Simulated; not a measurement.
# FeLiO2, PBE0: a self-consistent calculation at fixed positions

Program: an electronic-structure code (development build), plane waves with its own PAW datasets. The cell is a known structure type with other elements put in, at an estimated volume. It was generated, and needn't be a real material.

## Input

Lengths are in Å, energies in eV and positions fractional. Keys for the starting density, mixing and convergence are left out.

```yaml
crystal:
  lattice:
    - [2.939872, 0.0, 0.0]
    - [-1.469936, 2.546007, 0.0]
    - [-1.469936, 0.848669, 4.640198]
  atoms:
    - { symbol: Fe, position: [0.0, 0.0, 0.0], spin: 4.0 }
    - { symbol: Li, position: [0.5, 0.5, 0.5] }
    - { symbol: O, position: [0.25, 0.75, 0.75] }
    - { symbol: O, position: [0.75, 0.25, 0.25] }
kpoints:
  mp_grid: { grid: [7, 7, 4], shift: [0, 0, 0] }
magnetization:
  spin_polarized: true
scf:
  occupations: { method: fermi_dirac }
hamiltonian:
  pseudopotentials: { kind: paw }
  xc: pbe0
basis:
  ecutwfc: 420
```

## Result

- Free energy: -5820.9832 eV per cell, -1455.2458 eV per atom (its zero depends on the PAW datasets)
- Energy extrapolated to zero smearing: -5820.9832 eV per cell
- Valence electrons: 31
- k-points at the start of the run: 60
- Spin: collinear
- Total spin moment of the cell: about 5.0 μB

Electrons near each atom are the smooth valence density's integral over a sphere (radii in Å: Fe 1.40, Li 1.40, O 0.95). The spheres may overlap, only waves up to 11 Å⁻¹ are summed, and the values aren't ionic charges. The spin moments are the program's own, from other spheres that don't overlap.

| Atom | Electrons | Spin moment, μB |
|---|---|---|
| Fe 1 | 15.70 | 4.04 |
| Li 2 | 3.70 | 0.01 |
| O 3 | 5.76 | 0.34 |
| O 4 | 5.76 | 0.34 |

Long-wave Fourier components of the smooth valence density, as its integral over the cell times exp(-iG·r), in electrons:

| h k l | d, Å | Re | Im |
|---|---|---|---|
| 0 0 1 | 4.640 | 11.0 | 0.00 |
| 1 0 0 | 2.505 | 8.26 | 0.00 |
| 0 1 0 | 2.505 | 8.26 | 0.00 |
| 1 -1 -1 | 2.505 | 8.26 | 0.00 |
| 0 1 1 | 2.391 | 3.76 | 0.00 |
| 1 0 -1 | 2.391 | 3.76 | 0.00 |
| 1 -1 0 | 2.391 | 3.76 | 0.00 |
| 0 0 2 | 2.320 | 3.82 | 0.00 |
| 1 0 1 | 2.055 | 16.4 | 0.00 |
| 0 1 -1 | 2.055 | 16.4 | 0.00 |
| 1 -1 -2 | 2.055 | 16.4 | 0.00 |
| 1 0 -2 | 1.879 | 6.39 | 0.00 |
| 0 1 2 | 1.879 | 6.39 | 0.00 |
| 1 -1 1 | 1.879 | 6.39 | 0.00 |

This state isn't known to be the ground state. A hybrid can settle in a wrong state on a partly filled d or f shell, so these values are doubtful.
